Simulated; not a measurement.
# Au2Lu2Se6, a composed functional: a self-consistent calculation at fixed positions

Program: an electronic-structure code (development build), plane waves with its own PAW datasets. The cell is a known structure type with other elements put in, at an estimated volume. It was generated, and needn't be a real material.

## Input

Lengths are in Å, energies in eV and positions fractional. Keys for the starting density, mixing and convergence are left out.

```yaml
crystal:
  lattice:
    - [3.83188, 0.0, 0.0]
    - [1.91594, -6.216807, 0.0]
    - [0.0, 0.0, -9.438104]
  atoms:
    - { symbol: Au, position: [0.74823, 0.50354, 0.75] }
    - { symbol: Au, position: [0.25177, 0.49646, 0.25] }
    - { symbol: Lu, position: [0.0, 0.0, 0.0] }
    - { symbol: Lu, position: [0.0, 0.0, 0.5] }
    - { symbol: Se, position: [0.35622, 0.28756, 0.93766] }
    - { symbol: Se, position: [0.64378, 0.71244, 0.43766] }
    - { symbol: Se, position: [0.64378, 0.71244, 0.06234] }
    - { symbol: Se, position: [0.35622, 0.28756, 0.56234] }
    - { symbol: Se, position: [0.08646, 0.82708, 0.75] }
    - { symbol: Se, position: [0.91354, 0.17292, 0.25] }
kpoints:
  mp_grid: { grid: [3, 2, 1], shift: [0, 0, 0] }
magnetization:
  spin_polarized: false
scf:
  occupations: { method: fermi_dirac }
hamiltonian:
  pseudopotentials: { kind: paw }
  xc:
    exchange: pbe
    correlation: pbe
    exx: { coeff: 0.359, omega: 0.188 }
basis:
  ecutwfc: 420
```

## Result

The hybrid ran on the mesh above. Its free energy and density were then corrected to a 5×3×2 mesh, by adding the change that a PBE run showed between the two meshes.

- Free energy: -88602.1889 eV per cell, -8860.2189 eV per atom (its zero depends on the PAW datasets)
- Valence electrons: 184
- k-points at the start of the run: 4
- Spin: not polarised

Electrons near each atom are the smooth valence density's integral over a sphere (radii in Å: Au 1.40, Lu 1.40, Se 1.40). The spheres may overlap, only waves up to 11 Å⁻¹ are summed, and the values aren't ionic charges.

| Atom | Electrons |
|---|---|
| Au 1 | 17.61 |
| Au 2 | 17.61 |
| Lu 3 | 23.11 |
| Lu 4 | 23.11 |
| Se 5 | 15.00 |
| Se 6 | 15.00 |
| Se 7 | 15.00 |
| Se 8 | 15.00 |
| Se 9 | 15.10 |
| Se 10 | 15.10 |

Long-wave Fourier components of the smooth valence density, as its integral over the cell times exp(-iG·r), in electrons:

| h k l | d, Å | Re | Im |
|---|---|---|---|
| 0 1 0 | 6.217 | 11.2 | 0.00 |
| 0 1 1 | 5.192 | -4.66 | 0.00 |
| 0 1 -1 | 5.192 | 4.66 | 0.00 |
| 0 0 2 | 4.719 | 22.3 | 0.00 |
| 0 1 2 | 3.759 | 46.3 | 0.00 |
| 0 1 -2 | 3.759 | 46.3 | 0.00 |
| 1 0 0 | 3.662 | 28.4 | 0.00 |
| 1 1 0 | 3.662 | 28.4 | 0.00 |
| 1 0 1 | 3.414 | 0.28 | 0.00 |
| 1 0 -1 | 3.414 | -0.28 | 0.00 |
| 1 1 1 | 3.414 | -0.26 | 0.00 |
| 1 1 -1 | 3.414 | 0.26 | 0.00 |
| 0 2 0 | 3.108 | 7.12 | 0.00 |
| 0 2 1 | 2.952 | -24.1 | 0.00 |

This state isn't known to be the ground state.
